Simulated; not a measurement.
# As4Pa2, r2SCANh: a self-consistent calculation at fixed positions

Program: an electronic-structure code (development build), plane waves with its own PAW datasets. The cell is strained, with displaced atoms. It was generated, and needn't be a real material.

## Input

Lengths are in Å, energies in eV and positions fractional. Keys for the starting density, mixing and convergence are left out.

```yaml
crystal:
  lattice:
    - [3.983205, 0.02938, -0.003536]
    - [0.02938, 3.968738, -0.017468]
    - [-0.007242, -0.035777, 8.149745]
  atoms:
    - { symbol: As, position: [0.988781, 0.484626, 0.329699] }
    - { symbol: As, position: [0.488408, 0.995805, 0.676744] }
    - { symbol: As, position: [0.012342, 0.990603, 0.005971] }
    - { symbol: As, position: [0.523164, 0.511741, 0.998956] }
    - { symbol: Pa, position: [0.011223, 0.501163, 0.723903] }
    - { symbol: Pa, position: [0.511228, 0.994665, 0.264108] }
kpoints:
  mp_grid: { grid: [3, 3, 2], shift: [0, 0, 0] }
magnetization:
  spin_polarized: false
scf:
  occupations: { method: fermi_dirac, width: 0.0119 }
hamiltonian:
  pseudopotentials: { kind: paw }
  xc: r2scanh
basis:
  ecutwfc: 500
```

## Result

The hybrid ran on the mesh above. Its free energy and density were then corrected to a 5×5×3 mesh, by adding the change that an r2SCAN run showed between the two meshes.

- Free energy: -46774.0969 eV per cell, -7795.6828 eV per atom (its zero depends on the PAW datasets)
- Valence electrons: 86
- k-points at the start of the run: 10
- Spin: not polarised

Electrons near each atom are the smooth valence density's integral over a sphere (radii in Å: As 1.40, Pa 1.40). The spheres may overlap, only waves up to 11 Å⁻¹ are summed, and the values aren't ionic charges.

| Atom | Electrons |
|---|---|
| As 1 | 14.36 |
| As 2 | 14.37 |
| As 3 | 14.21 |
| As 4 | 14.21 |
| Pa 5 | 9.66 |
| Pa 6 | 9.69 |

Long-wave Fourier components of the smooth valence density, as its integral over the cell times exp(-iG·r), in electrons:

| h k l | d, Å | Re | Im |
|---|---|---|---|
| 0 0 1 | 8.149 | 12.3 | -0.28 |
| 0 0 2 | 4.075 | -3.84 | -1.25 |
| 1 0 0 | 3.983 | 0.08 | 0.76 |
| 0 1 0 | 3.968 | 0.07 | 1.01 |
| 1 0 -1 | 3.581 | -3.06 | 9.09 |
| 0 1 -1 | 3.580 | 1.90 | -5.48 |
| 1 0 1 | 3.576 | 1.48 | -7.56 |
| 0 1 1 | 3.555 | -0.20 | 9.21 |
| 0 1 -2 | 2.855 | -1.88 | 16.4 |
| 1 0 -2 | 2.851 | 2.24 | -12.5 |
| 1 0 2 | 2.846 | -0.55 | 13.9 |
| 1 1 0 | 2.832 | -8.23 | -4.40 |
| 0 1 2 | 2.830 | 0.20 | -13.4 |
| 1 -1 0 | 2.791 | -7.96 | -1.53 |

This state isn't known to be the ground state.
